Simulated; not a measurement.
# NiSb, a composed functional: a self-consistent calculation at fixed positions

Program: an electronic-structure code (development build), plane waves with its own PAW datasets. The cell is a crystal's, with a point defect. It was generated, and needn't be a real material.

## Input

Lengths are in Å, energies in eV and positions fractional. Keys for the starting density, mixing and convergence are left out.

```yaml
crystal:
  lattice:
    - [0.02303, 3.102026, 3.082569]
    - [3.121472, 0.016806, 3.088793]
    - [3.095998, 3.082776, 0.04228]
  atoms:
    - { symbol: Ni, position: [0.24732, 0.248062, 0.250162], spin: 2.0 }
    - { symbol: Sb, position: [0.999402, 0.009672, 0.986304], spin: 0.0 }
kpoints:
  mp_grid: { grid: [5, 5, 5], shift: [0, 0, 0] }
magnetization:
  spin_polarized: true
scf:
  occupations: { method: methfessel_paxton, width: 0.0154 }
hamiltonian:
  pseudopotentials: { kind: paw }
  xc: { preset: r2scan0, exx: 0.177 }
basis:
  ecutwfc: 500
```

## Result

- Free energy: -12341.1996 eV per cell, -6170.5998 eV per atom (its zero depends on the PAW datasets)
- Energy extrapolated to zero smearing: -12341.1996 eV per cell
- Valence electrons: 33
- k-points at the start of the run: 63
- Spin: collinear
- Total spin moment of the cell: about 1.5 μB

Electrons near each atom are the smooth valence density's integral over a sphere (radii in Å: Ni 1.38, Sb 1.40). The spheres may overlap, only waves up to 11 Å⁻¹ are summed, and the values aren't ionic charges. The spin moments are the program's own, from other spheres that don't overlap.

| Atom | Electrons | Spin moment, μB |
|---|---|---|
| Ni 1 | 17.16 | 1.52 |
| Sb 2 | 13.07 | -0.04 |

Long-wave Fourier components of the smooth valence density, as its integral over the cell times exp(-iG·r), in electrons:

| h k l | d, Å | Re | Im |
|---|---|---|---|
| 1 1 1 | 3.590 | 9.76 | 14.8 |
| 0 1 0 | 3.564 | 10.2 | -15.1 |
| 1 0 0 | 3.555 | 10.3 | -14.4 |
| 0 0 1 | 3.525 | 9.92 | -13.6 |
| 0 1 1 | 3.097 | -4.60 | 0.11 |
| 1 0 1 | 3.084 | -4.63 | 0.63 |
| 1 1 0 | 3.064 | -4.62 | -0.86 |
| 1 2 1 | 2.196 | 17.7 | 0.23 |
| 2 1 1 | 2.187 | 17.7 | 0.70 |
| 1 -1 0 | 2.186 | 17.7 | 0.47 |
| 1 1 2 | 2.184 | 17.6 | 1.03 |
| 1 0 -1 | 2.161 | 17.5 | -0.33 |
| 0 1 -1 | 2.161 | 17.4 | -0.79 |
| 1 2 2 | 1.875 | 5.74 | -9.57 |

This state isn't known to be the ground state.
